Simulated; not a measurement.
# W4Mg4, PBE: a self-consistent calculation at fixed positions

Program: an electronic-structure code (development build), plane waves with its own PAW datasets. The cell is strained, with displaced atoms. It was generated, and needn't be a real material.

## Input

Lengths are in Å, energies in eV and positions fractional. Keys for the starting density, mixing and convergence are left out.

```yaml
crystal:
  lattice:
    - [9.087184, 0.014247, -0.016549]
    - [0.008615, 5.507196, -0.008462]
    - [0.018816, -0.007312, 4.769393]
  atoms:
    - { symbol: W, position: [0.008025, 0.118672, 0.199271] }
    - { symbol: W, position: [0.454693, 0.214056, 0.282643] }
    - { symbol: W, position: [0.968428, 0.84465, 0.741918] }
    - { symbol: W, position: [0.498362, 0.861013, 0.725651] }
    - { symbol: Mg, position: [0.214239, 0.634035, 0.28616] }
    - { symbol: Mg, position: [0.792276, 0.672957, 0.238071] }
    - { symbol: Mg, position: [0.244007, 0.350897, 0.756504] }
    - { symbol: Mg, position: [0.728961, 0.315407, 0.770241] }
kpoints:
  mp_grid: { grid: [2, 3, 4], shift: [0.0, 0.0, 0.0] }
magnetization:
  spin_polarized: false
scf:
  occupations: { method: fermi_dirac }
  lower_state_search: "off"
hamiltonian:
  pseudopotentials: { kind: paw }
  xc: pbe
basis:
  ecutwfc: 420
```

## Result

- Free energy: -49218.5024 eV per cell, -6152.3128 eV per atom (its zero depends on the PAW datasets)
- Energy extrapolated to zero smearing: -49218.3428 eV per cell
- Valence electrons: 96
- k-points at the start of the run: 14
- Spin: not polarised

Electrons near each atom are the smooth valence density's integral over a sphere (radii in Å: W 1.40, Mg 1.40). The spheres may overlap, only waves up to 11 Å⁻¹ are summed, and the values aren't ionic charges.

| Atom | Electrons |
|---|---|
| W 1 | 11.96 |
| W 2 | 11.83 |
| W 3 | 11.99 |
| W 4 | 11.78 |
| Mg 5 | 8.77 |
| Mg 6 | 8.76 |
| Mg 7 | 8.79 |
| Mg 8 | 8.68 |

Long-wave Fourier components of the smooth valence density, as its integral over the cell times exp(-iG·r), in electrons:

| h k l | d, Å | Re | Im |
|---|---|---|---|
| 1 0 0 | 9.087 | 3.97 | -2.05 |
| 0 1 0 | 5.507 | 6.22 | -1.47 |
| 0 0 1 | 4.769 | -0.86 | 0.78 |
| 1 1 0 | 4.716 | -2.59 | 10.8 |
| 1 -1 0 | 4.703 | 7.59 | -3.98 |
| 2 0 0 | 4.544 | 7.89 | 6.60 |
| 1 0 1 | 4.227 | 0.97 | -1.34 |
| 1 0 -1 | 4.219 | 10.6 | 8.16 |
| 0 1 -1 | 3.611 | 2.94 | -6.75 |
| 0 1 1 | 3.600 | -1.21 | -0.04 |
| 2 1 0 | 3.510 | 30.5 | 6.13 |
| 2 -1 0 | 3.499 | 34.8 | 1.69 |
| 1 1 -1 | 3.356 | 0.09 | -4.76 |
| 1 -1 1 | 3.355 | -2.01 | -4.28 |

This state isn't known to be the ground state.
